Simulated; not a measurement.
# O8Lu2V2, r2SCAN: a self-consistent calculation at fixed positions

Program: an electronic-structure code (development build), plane waves with its own PAW datasets. The cell is strained, with displaced atoms. It was generated, and needn't be a real material.

## Input

Lengths are in Å, energies in eV and positions fractional. Keys for the starting density, mixing and convergence are left out.

```yaml
crystal:
  lattice:
    - [-3.53905898, 3.49814331, 2.93302277]
    - [3.61153089, -3.64973136, 3.18676434]
    - [3.34693854, 3.45761092, -3.10469195]
  atoms:
    - { symbol: O, position: [0.53489639, 0.34387951, 0.19005183] }
    - { symbol: O, position: [0.09638154, 0.40774139, 0.30818128] }
    - { symbol: O, position: [0.14761806, 0.34013123, 0.80031038] }
    - { symbol: O, position: [0.09522113, 0.79357398, 0.6925398] }
    - { symbol: O, position: [0.21677742, 0.89631379, 0.30119613] }
    - { symbol: O, position: [0.64835448, 0.45725751, 0.80801755] }
    - { symbol: O, position: [0.58605346, 0.89405894, 0.67415583] }
    - { symbol: O, position: [0.64957861, 0.83442661, 0.18626588] }
    - { symbol: Lu, position: [0.00439077, 0.00482813, 0.00307241] }
    - { symbol: Lu, position: [0.74819551, 0.26163619, 0.51284936] }
    - { symbol: V, position: [0.50931549, 0.48372322, 0.99445372] }
    - { symbol: V, position: [0.25696965, 0.74210122, 0.50015947] }
kpoints:
  mp_grid: { grid: [4, 4, 4], shift: [0.5, 0.0, 0.0] }
magnetization:
  spin_polarized: false
scf:
  occupations: { method: fermi_dirac }
  lower_state_search: "off"
hamiltonian:
  pseudopotentials: { kind: paw }
  xc: r2scan
basis:
  ecutwfc: 500
```

## Result

- Free energy: -39885.2108 eV per cell, -3323.7676 eV per atom (its zero depends on the PAW datasets)
- Energy extrapolated to zero smearing: -39885.2108 eV per cell
- Valence electrons: 124
- k-points at the start of the run: 32
- Spin: not polarised

Electrons near each atom are the smooth valence density's integral over a sphere (radii in Å: O 0.95, Lu 1.40, V 1.40). The spheres may overlap, only waves up to 11 Å⁻¹ are summed, and the values aren't ionic charges.

| Atom | Electrons |
|---|---|
| O 1 | 5.90 |
| O 2 | 5.91 |
| O 3 | 5.82 |
| O 4 | 5.84 |
| O 5 | 5.80 |
| O 6 | 6.06 |
| O 7 | 6.04 |
| O 8 | 5.77 |
| Lu 9 | 22.89 |
| Lu 10 | 22.93 |
| V 11 | 16.32 |
| V 12 | 16.48 |

Long-wave Fourier components of the smooth valence density, as its integral over the cell times exp(-iG·r), in electrons:

| h k l | d, Å | Re | Im |
|---|---|---|---|
| 1 -1 0 | 5.050 | -0.04 | -2.44 |
| 0 0 1 | 4.783 | -0.28 | 1.43 |
| 0 1 -1 | 4.702 | 7.42 | 6.49 |
| 0 1 0 | 4.640 | 5.57 | -8.92 |
| 1 0 -1 | 4.542 | 10.2 | -7.44 |
| 1 0 0 | 4.481 | 6.68 | 7.17 |
| 1 -1 -1 | 3.475 | 59.5 | -0.42 |
| 1 -1 1 | 3.471 | 60.0 | -2.40 |
| 1 1 -1 | 3.057 | 0.16 | -1.36 |
| 1 -2 1 | 2.882 | 0.93 | 4.54 |
| 1 -2 0 | 2.869 | 7.13 | -0.42 |
| 2 -1 -1 | 2.772 | -1.87 | 4.51 |
| 0 1 -2 | 2.758 | 4.05 | -2.00 |
| 2 -1 0 | 2.757 | 5.66 | -0.87 |

This state isn't known to be the ground state.
